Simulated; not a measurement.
# Li2O4, a composed functional: a self-consistent calculation at fixed positions

Program: an electronic-structure code (development build), plane waves with its own PAW datasets. The cell matches entry 1514090 of the Crystallography Open Database, at 1.016 times its volume per atom.

## Input

Lengths are in Å, energies in eV and positions fractional. Keys for the starting density, mixing and convergence are left out.

```yaml
crystal:
  lattice:
    - [4.013484, 0.0, 0.0]
    - [0.0, 4.90324686, 0.0]
    - [0.0, 0.0, 2.9769354]
  atoms:
    - { symbol: Li, position: [0.0, 0.0, 0.0] }
    - { symbol: Li, position: [0.5, 0.5, 0.5] }
    - { symbol: O, position: [0.133, 0.4156, 0.0] }
    - { symbol: O, position: [0.867, 0.5844, 0.0] }
    - { symbol: O, position: [0.633, 0.0844, 0.5] }
    - { symbol: O, position: [0.367, 0.9156, 0.5] }
kpoints:
  mp_grid: { grid: [3, 3, 4], shift: [0, 0, 0] }
magnetization:
  spin_polarized: false
scf:
  occupations: { method: fermi_dirac }
hamiltonian:
  pseudopotentials: { kind: paw }
  xc:
    exchange: pbe
    correlation: pbe
    exx: [{ coeff: 0.274, omega: 0.631 }, { coeff: 0.064 }]
basis:
  ecutwfc: 420
```

## Result

The hybrid ran on the mesh above. Its free energy and density were then corrected to a 5×4×6 mesh, by adding the change that a PBE run showed between the two meshes.

- Free energy: -2671.9903 eV per cell, -445.3317 eV per atom (its zero depends on the PAW datasets)
- Valence electrons: 30
- k-points at the start of the run: 12
- Spin: not polarised

Electrons near each atom are the smooth valence density's integral over a sphere (radii in Å: Li 1.40, O 0.95). The spheres may overlap, only waves up to 11 Å⁻¹ are summed, and the values aren't ionic charges.

| Atom | Electrons |
|---|---|
| Li 1 | 3.17 |
| Li 2 | 3.17 |
| O 3 | 5.74 |
| O 4 | 5.74 |
| O 5 | 5.74 |
| O 6 | 5.74 |

Long-wave Fourier components of the smooth valence density, as its integral over the cell times exp(-iG·r), in electrons:

| h k l | d, Å | Re | Im |
|---|---|---|---|
| 1 1 0 | 3.106 | -6.15 | 0.00 |
| 1 -1 0 | 3.106 | -6.15 | 0.00 |
| 0 1 1 | 2.545 | -9.69 | 0.00 |
| 0 1 -1 | 2.545 | -9.69 | 0.00 |
| 0 2 0 | 2.452 | 10.3 | 0.00 |
| 1 0 1 | 2.391 | 12.9 | 0.00 |
| 1 0 -1 | 2.391 | 12.9 | 0.00 |
| 1 1 1 | 2.149 | -4.85 | 0.00 |
| 1 1 -1 | 2.149 | -4.85 | 0.00 |
| 1 -1 1 | 2.149 | 4.85 | 0.00 |
| 1 -1 -1 | 2.149 | 4.85 | 0.00 |
| 1 2 0 | 2.092 | 8.13 | 0.00 |
| 1 -2 0 | 2.092 | -8.13 | 0.00 |
| 2 0 0 | 2.007 | 1.43 | 0.00 |

This state isn't known to be the ground state.
